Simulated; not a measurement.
# Be6Re2, r2SCAN: a self-consistent calculation at fixed positions

Program: an electronic-structure code (development build), plane waves with its own PAW datasets. The cell is a known structure type with other elements put in, then strained and with its atoms displaced. It was generated, and needn't be a real material.

## Input

Lengths are in Å, energies in eV and positions fractional. Keys for the starting density, mixing and convergence are left out.

```yaml
crystal:
  lattice:
    - [4.39164, -0.00849, -0.000972]
    - [-0.00849, 4.405665, -0.017093]
    - [-0.000972, -0.017093, 4.351881]
  atoms:
    - { symbol: Be, position: [0.271698, 0.024264, 0.465862] }
    - { symbol: Be, position: [0.493642, 0.741444, 0.998539] }
    - { symbol: Be, position: [0.767489, 0.007472, 0.446662] }
    - { symbol: Be, position: [0.538167, 0.256329, 0.997542] }
    - { symbol: Be, position: [0.016045, 0.510259, 0.742792] }
    - { symbol: Be, position: [0.962485, 0.566756, 0.291292] }
    - { symbol: Re, position: [0.975497, 0.004168, 0.943016] }
    - { symbol: Re, position: [0.479156, 0.499235, 0.49781] }
kpoints:
  mp_grid: { grid: [4, 4, 4], shift: [0.0, 0.5, 0.0] }
magnetization:
  spin_polarized: false
scf:
  occupations: { method: cold, width: 0.0321 }
  lower_state_search: "off"
hamiltonian:
  pseudopotentials: { kind: paw }
  xc: r2scan
basis:
  ecutwfc: 500
```

## Result

- Free energy: -22318.4991 eV per cell, -2789.8124 eV per atom (its zero depends on the PAW datasets)
- Energy extrapolated to zero smearing: -22318.4990 eV per cell
- Valence electrons: 42
- k-points at the start of the run: 32
- Spin: not polarised

Electrons near each atom are the smooth valence density's integral over a sphere (radii in Å: Be 1.31, Re 1.40). The spheres may overlap, only waves up to 11 Å⁻¹ are summed, and the values aren't ionic charges.

| Atom | Electrons |
|---|---|
| Be 1 | 2.28 |
| Be 2 | 2.26 |
| Be 3 | 2.35 |
| Be 4 | 2.36 |
| Be 5 | 2.40 |
| Be 6 | 2.29 |
| Re 7 | 13.88 |
| Re 8 | 13.94 |

Long-wave Fourier components of the smooth valence density, as its integral over the cell times exp(-iG·r), in electrons:

| h k l | d, Å | Re | Im |
|---|---|---|---|
| 0 1 0 | 4.405 | -0.02 | -0.02 |
| 1 0 0 | 4.392 | -0.09 | 0.69 |
| 0 0 1 | 4.352 | -0.98 | 3.17 |
| 1 -1 0 | 3.116 | 15.8 | 2.29 |
| 0 1 -1 | 3.108 | 15.2 | -2.79 |
| 1 1 0 | 3.104 | 15.9 | 2.61 |
| 1 0 -1 | 3.092 | 15.0 | -0.59 |
| 1 0 1 | 3.090 | 14.7 | 5.65 |
| 0 1 1 | 3.084 | 15.7 | 2.59 |
| 1 -1 1 | 2.540 | -1.09 | 2.47 |
| 1 1 -1 | 2.534 | 0.18 | -2.29 |
| 1 -1 -1 | 2.527 | 0.12 | -1.69 |
| 1 1 1 | 2.520 | -0.33 | 2.12 |
| 0 2 0 | 2.203 | 10.9 | -0.49 |

This state isn't known to be the ground state.
